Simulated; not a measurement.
# Sn2As2SrY, r2SCAN0: a self-consistent calculation at fixed positions

Program: an electronic-structure code (development build), plane waves with its own PAW datasets. The cell is a crystal's, with a point defect. It was generated, and needn't be a real material.

## Input

Lengths are in Å, energies in eV and positions fractional. Keys for the starting density, mixing and convergence are left out.

```yaml
crystal:
  lattice:
    - [2.248961, 4.182469, -0.115231]
    - [-2.307571, 4.216308, -0.078434]
    - [-0.058446, -3.036551, 9.665791]
  atoms:
    - { symbol: Sn, position: [0.935516, 0.033319, 0.982629] }
    - { symbol: Sn, position: [0.632718, 0.588193, 0.761264] }
    - { symbol: As, position: [0.384504, 0.43237, 0.125] }
    - { symbol: As, position: [0.195158, 0.210506, 0.586208] }
    - { symbol: Sr, position: [0.813317, 0.778189, 0.371914] }
    - { symbol: "Y", position: [0.243342, 0.271077, 0.882145] }
kpoints:
  mp_grid: { grid: [3, 3, 1], shift: [0, 0, 0] }
magnetization:
  spin_polarized: false
scf:
  occupations: { method: fermi_dirac }
hamiltonian:
  pseudopotentials: { kind: paw }
  xc: r2scan0
basis:
  ecutwfc: 500
```

## Result

The hybrid ran on the mesh above. Its free energy and density were then corrected to a 5×5×2 mesh, by adding the change that an r2SCAN run showed between the two meshes.

- Free energy: -29218.6305 eV per cell, -4869.7717 eV per atom (its zero depends on the PAW datasets)
- Valence electrons: 79
- k-points at the start of the run: 5
- Spin: not polarised

Electrons near each atom are the smooth valence density's integral over a sphere (radii in Å: Sn 1.40, As 1.40, Sr 1.40, Y 1.40). The spheres may overlap, only waves up to 11 Å⁻¹ are summed, and the values aren't ionic charges.

| Atom | Electrons |
|---|---|
| Sn 1 | 12.34 |
| Sn 2 | 12.29 |
| As 3 | 14.19 |
| As 4 | 13.91 |
| Sr 5 | 7.88 |
| Y 6 | 9.43 |

Long-wave Fourier components of the smooth valence density, as its integral over the cell times exp(-iG·r), in electrons:

| h k l | d, Å | Re | Im |
|---|---|---|---|
| 0 0 1 | 9.592 | 13.0 | 12.1 |
| 0 0 2 | 4.796 | 6.33 | -5.30 |
| 1 1 -1 | 4.180 | -2.59 | 19.7 |
| 0 1 0 | 3.986 | -6.42 | -14.2 |
| 1 1 0 | 3.977 | -5.26 | 0.11 |
| 1 0 0 | 3.921 | 0.27 | -9.03 |
| 0 1 -1 | 3.888 | -8.61 | -4.84 |
| 1 0 -1 | 3.872 | -3.42 | -1.71 |
| 1 1 -2 | 3.702 | 0.37 | 13.2 |
| 0 1 1 | 3.503 | 3.31 | -3.21 |
| 1 0 1 | 3.428 | -1.76 | 1.24 |
| 1 0 -2 | 3.331 | 32.2 | -16.6 |
| 1 1 1 | 3.316 | 38.0 | 5.56 |
| 0 1 -2 | 3.313 | 30.0 | -20.4 |

This state isn't known to be the ground state.
